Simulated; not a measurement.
# Er4Sb4, PBE: a self-consistent calculation at fixed positions

Program: an electronic-structure code (development build), plane waves with its own PAW datasets. The cell is strained, with displaced atoms. It was generated, and needn't be a real material.

## Input

Lengths are in Å, energies in eV and positions fractional. Keys for the starting density, mixing and convergence are left out.

```yaml
crystal:
  lattice:
    - [-3.104765, 0.00749, 3.104974]
    - [3.116236, -6.188475, 3.101465]
    - [3.091407, 6.178626, 3.106596]
  atoms:
    - { symbol: Er, position: [0.970301, 0.997167, 0.999617] }
    - { symbol: Er, position: [0.005714, 0.510984, 0.510709] }
    - { symbol: Er, position: [0.492779, 0.992396, 0.50007] }
    - { symbol: Er, position: [0.487798, 0.50149, 0.987895] }
    - { symbol: Sb, position: [0.98163, 0.25248, 0.746576] }
    - { symbol: Sb, position: [0.963896, 0.73019, 0.252145] }
    - { symbol: Sb, position: [0.474053, 0.253247, 0.250683] }
    - { symbol: Sb, position: [0.511707, 0.740754, 0.752571] }
kpoints:
  mp_grid: { grid: [4, 3, 3], shift: [0.5, 0.0, 0.5] }
magnetization:
  spin_polarized: false
scf:
  occupations: { method: fermi_dirac }
  lower_state_search: "off"
hamiltonian:
  pseudopotentials: { kind: paw }
  xc: pbe
basis:
  ecutwfc: 420
```

## Result

- Free energy: -74289.6862 eV per cell, -9286.2108 eV per atom (its zero depends on the PAW datasets)
- Energy extrapolated to zero smearing: -74288.5634 eV per cell
- Valence electrons: 148
- k-points at the start of the run: 18
- Spin: not polarised

Electrons near each atom are the smooth valence density's integral over a sphere (radii in Å: Er 1.40, Sb 1.40). The spheres may overlap, only waves up to 11 Å⁻¹ are summed, and the values aren't ionic charges.

| Atom | Electrons |
|---|---|
| Er 1 | 19.94 |
| Er 2 | 20.00 |
| Er 3 | 19.94 |
| Er 4 | 19.99 |
| Sb 5 | 13.26 |
| Sb 6 | 13.26 |
| Sb 7 | 13.22 |
| Sb 8 | 13.32 |

Long-wave Fourier components of the smooth valence density, as its integral over the cell times exp(-iG·r), in electrons:

| h k l | d, Å | Re | Im |
|---|---|---|---|
| 0 1 0 | 7.166 | -2.95 | 2.77 |
| 0 0 1 | 7.151 | -0.33 | 2.94 |
| 0 1 -1 | 6.184 | 0.19 | 0.44 |
| 1 0 0 | 4.391 | -0.44 | 3.40 |
| 0 1 1 | 4.390 | -0.16 | -2.91 |
| 1 -1 0 | 3.747 | 2.73 | 3.76 |
| 1 0 1 | 3.745 | -1.88 | 3.06 |
| 1 1 0 | 3.741 | -4.48 | 3.93 |
| 1 0 -1 | 3.739 | 0.53 | 3.14 |
| 0 2 -1 | 3.735 | 1.55 | -1.14 |
| 0 1 -2 | 3.728 | 3.50 | 2.70 |
| 1 -1 1 | 3.586 | 23.4 | 1.97 |
| 0 2 0 | 3.583 | 23.6 | -3.39 |
| 0 0 2 | 3.576 | 23.1 | 0.60 |

This state isn't known to be the ground state.
